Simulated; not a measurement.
# Br6Ir2, PBE: a self-consistent calculation at fixed positions

Program: an electronic-structure code (development build), plane waves with its own PAW datasets. The cell is a known structure type with other elements put in, at an estimated volume. It was generated, and needn't be a real material.

## Input

Lengths are in Å, energies in eV and positions fractional. Keys for the starting density, mixing and convergence are left out.

```yaml
crystal:
  lattice:
    - [3.127766, 5.414452, 0.0]
    - [3.127766, -5.414452, 0.0]
    - [2.084901, 0.0, -5.987007]
  atoms:
    - { symbol: Br, position: [0.226, 0.226, 0.781] }
    - { symbol: Br, position: [0.774, 0.774, 0.219] }
    - { symbol: Br, position: [0.425, 0.075, 0.219] }
    - { symbol: Br, position: [0.925, 0.575, 0.781] }
    - { symbol: Br, position: [0.575, 0.925, 0.781] }
    - { symbol: Br, position: [0.075, 0.425, 0.219] }
    - { symbol: Ir, position: [0.167, 0.833, 0.0] }
    - { symbol: Ir, position: [0.833, 0.167, 0.0] }
kpoints:
  mp_grid: { grid: [4, 4, 3], shift: [0.5, 0.5, 0.5] }
magnetization:
  spin_polarized: false
scf:
  occupations: { method: gaussian, width: 0.025 }
  lower_state_search: "off"
hamiltonian:
  pseudopotentials: { kind: paw }
  xc: pbe
total_charge: -2
basis:
  ecutwfc: 420
```

## Result

- Free energy: -40553.3890 eV per cell, -5069.1736 eV per atom (its zero depends on the PAW datasets)
- Energy extrapolated to zero smearing: -40553.3879 eV per cell
- Valence electrons: 78
- k-points at the start of the run: 16
- Spin: not polarised

Electrons near each atom are the smooth valence density's integral over a sphere (radii in Å: Br 1.40, Ir 1.40). The spheres may overlap, only waves up to 11 Å⁻¹ are summed, and the values aren't ionic charges.

| Atom | Electrons |
|---|---|
| Br 1 | 6.39 |
| Br 2 | 6.39 |
| Br 3 | 6.41 |
| Br 4 | 6.41 |
| Br 5 | 6.41 |
| Br 6 | 6.41 |
| Ir 7 | 16.49 |
| Ir 8 | 16.49 |

Long-wave Fourier components of the smooth valence density, as its integral over the cell times exp(-iG·r), in electrons:

| h k l | d, Å | Re | Im |
|---|---|---|---|
| 0 0 1 | 5.987 | 35.9 | 0.00 |
| 1 -1 0 | 5.415 | -16.2 | 0.00 |
| 0 1 0 | 5.186 | 15.5 | 0.00 |
| 1 0 0 | 5.186 | 15.5 | 0.00 |
| 0 1 1 | 4.638 | 14.4 | 0.00 |
| 1 0 1 | 4.638 | 14.4 | 0.00 |
| 1 -1 1 | 4.016 | -12.8 | 0.00 |
| 1 -1 -1 | 4.016 | -12.8 | 0.00 |
| 0 1 -1 | 3.457 | 10.8 | 0.00 |
| 1 0 -1 | 3.457 | 10.8 | 0.00 |
| 1 1 1 | 3.081 | 18.9 | 0.00 |
| 1 -2 0 | 3.080 | -19.7 | 0.00 |
| 2 -1 0 | 3.080 | -19.7 | 0.00 |
| 0 1 2 | 2.994 | 9.30 | 0.00 |

This state isn't known to be the ground state.
